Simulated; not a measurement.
# Nb2S2P2, a composed functional: a self-consistent calculation at fixed positions

Program: an electronic-structure code (development build), plane waves with its own PAW datasets. The cell is a crystal's, with a point defect. It was generated, and needn't be a real material.

## Input

Lengths are in Å, energies in eV and positions fractional. Keys for the starting density, mixing and convergence are left out.

```yaml
crystal:
  lattice:
    - [-0.014228, 0.16699, 4.719195]
    - [3.515079, 0.016413, -0.010352]
    - [1.793011, 6.11747, -2.154843]
  atoms:
    - { symbol: Nb, position: [0.60905, 0.874936, 0.24689] }
    - { symbol: S, position: [0.386325, 0.150129, 0.76823] }
    - { symbol: P, position: [0.236147, 0.507267, 0.993828] }
    - { symbol: P, position: [0.767142, 0.511458, 0.003748] }
    - { symbol: S, position: [0.228799, 0.797172, 0.435087] }
    - { symbol: Nb, position: [0.79062, 0.22023, 0.568382] }
kpoints:
  mp_grid: { grid: [4, 5, 3], shift: [0.5, 0.0, 0.5] }
magnetization:
  spin_polarized: false
scf:
  occupations: { method: fermi_dirac }
  lower_state_search: "off"
hamiltonian:
  pseudopotentials: { kind: paw }
  xc: { exchange: { rpw86: 0.1, slater: 0.9 }, correlation: pbe }
total_charge: 2
basis:
  ecutwfc: 420
```

## Result

- Free energy: -12008.1559 eV per cell, -2001.3593 eV per atom (its zero depends on the PAW datasets)
- Energy extrapolated to zero smearing: -12008.0854 eV per cell
- Valence electrons: 46
- k-points at the start of the run: 30
- Spin: not polarised

Electrons near each atom are the smooth valence density's integral over a sphere (radii in Å: Nb 1.40, S 1.32, P 1.39). The spheres may overlap, only waves up to 11 Å⁻¹ are summed, and the values aren't ionic charges.

| Atom | Electrons |
|---|---|
| Nb 1 | 11.34 |
| S 2 | 5.09 |
| P 3 | 4.38 |
| P 4 | 4.39 |
| S 5 | 4.99 |
| Nb 6 | 10.94 |

Long-wave Fourier components of the smooth valence density, as its integral over the cell times exp(-iG·r), in electrons:

| h k l | d, Å | Re | Im |
|---|---|---|---|
| 0 0 1 | 6.181 | -5.83 | -3.53 |
| 1 0 0 | 4.507 | -6.87 | 8.38 |
| 1 0 -1 | 4.304 | -5.73 | -9.55 |
| 0 1 1 | 3.389 | 5.97 | 0.76 |
| 0 1 0 | 3.372 | 5.13 | -1.31 |
| 1 0 1 | 3.214 | 0.66 | 0.26 |
| 0 0 2 | 3.091 | 0.36 | -2.89 |
| 1 0 -2 | 3.000 | 1.32 | 1.21 |
| 1 -1 -1 | 2.826 | -0.08 | -1.00 |
| 1 1 0 | 2.808 | -0.26 | -0.93 |
| 0 1 2 | 2.687 | -11.8 | -5.16 |
| 0 1 -1 | 2.662 | -12.3 | 6.16 |
| 1 1 1 | 2.605 | -8.30 | 6.09 |
| 1 -1 0 | 2.604 | -7.30 | 5.35 |

This state isn't known to be the ground state.
